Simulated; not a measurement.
# Pd4As4S4, r2SCAN: a self-consistent calculation at fixed positions

Program: an electronic-structure code (development build), plane waves with its own PAW datasets. The cell is strained, with displaced atoms. It was generated, and needn't be a real material.

## Input

Lengths are in Å, energies in eV and positions fractional. Keys for the starting density, mixing and convergence are left out.

```yaml
crystal:
  lattice:
    - [6.183502, 0.038633, -0.084297]
    - [0.038633, 5.862821, 0.006389]
    - [-0.084297, 0.006389, 5.968016]
  atoms:
    - { symbol: Pd, position: [0.003169, 0.01779, 0.988278] }
    - { symbol: Pd, position: [0.493657, 0.995967, 0.489277] }
    - { symbol: Pd, position: [0.495563, 0.473245, 0.003112] }
    - { symbol: Pd, position: [0.975734, 0.524527, 0.489186] }
    - { symbol: As, position: [0.610538, 0.625787, 0.620248] }
    - { symbol: As, position: [0.893019, 0.376492, 0.117516] }
    - { symbol: As, position: [0.120793, 0.875499, 0.378898] }
    - { symbol: As, position: [0.359299, 0.106139, 0.897894] }
    - { symbol: S, position: [0.405832, 0.372653, 0.395435] }
    - { symbol: S, position: [0.097259, 0.614086, 0.884697] }
    - { symbol: S, position: [0.877461, 0.093522, 0.593874] }
    - { symbol: S, position: [0.599865, 0.906119, 0.114204] }
kpoints:
  mp_grid: { grid: [3, 3, 3], shift: [0.5, 0.5, 0.5] }
magnetization:
  spin_polarized: false
scf:
  occupations: { method: fermi_dirac }
  lower_state_search: "off"
hamiltonian:
  pseudopotentials: { kind: paw }
  xc: r2scan
basis:
  ecutwfc: 500
```

## Result

- Free energy: -51028.4431 eV per cell, -4252.3703 eV per atom (its zero depends on the PAW datasets)
- Energy extrapolated to zero smearing: -51028.3484 eV per cell
- Valence electrons: 156
- k-points at the start of the run: 14
- Spin: not polarised

Electrons near each atom are the smooth valence density's integral over a sphere (radii in Å: Pd 1.40, As 1.40, S 1.32). The spheres may overlap, only waves up to 11 Å⁻¹ are summed, and the values aren't ionic charges.

| Atom | Electrons |
|---|---|
| Pd 1 | 17.55 |
| Pd 2 | 17.58 |
| Pd 3 | 17.36 |
| Pd 4 | 17.46 |
| As 5 | 14.12 |
| As 6 | 14.17 |
| As 7 | 14.14 |
| As 8 | 14.25 |
| S 9 | 5.39 |
| S 10 | 5.33 |
| S 11 | 5.34 |
| S 12 | 5.38 |

Long-wave Fourier components of the smooth valence density, as its integral over the cell times exp(-iG·r), in electrons:

| h k l | d, Å | Re | Im |
|---|---|---|---|
| 1 0 0 | 6.181 | 0.72 | -0.87 |
| 0 0 1 | 5.966 | 0.61 | -2.57 |
| 0 1 0 | 5.862 | 2.30 | -0.61 |
| 1 0 -1 | 4.354 | 1.70 | 9.75 |
| 1 1 0 | 4.281 | -0.84 | -17.6 |
| 1 0 1 | 4.234 | 1.50 | -18.3 |
| 1 -1 0 | 4.226 | 0.03 | -20.4 |
| 0 1 1 | 4.187 | -0.92 | -22.8 |
| 0 1 -1 | 4.177 | 2.52 | -23.7 |
| 1 1 -1 | 3.507 | 25.6 | 5.82 |
| 1 -1 -1 | 3.483 | 29.4 | -11.3 |
| 1 1 1 | 3.450 | 28.3 | -7.98 |
| 1 -1 1 | 3.416 | 26.5 | 16.3 |
| 2 0 0 | 3.091 | 52.5 | 4.51 |

This state isn't known to be the ground state.
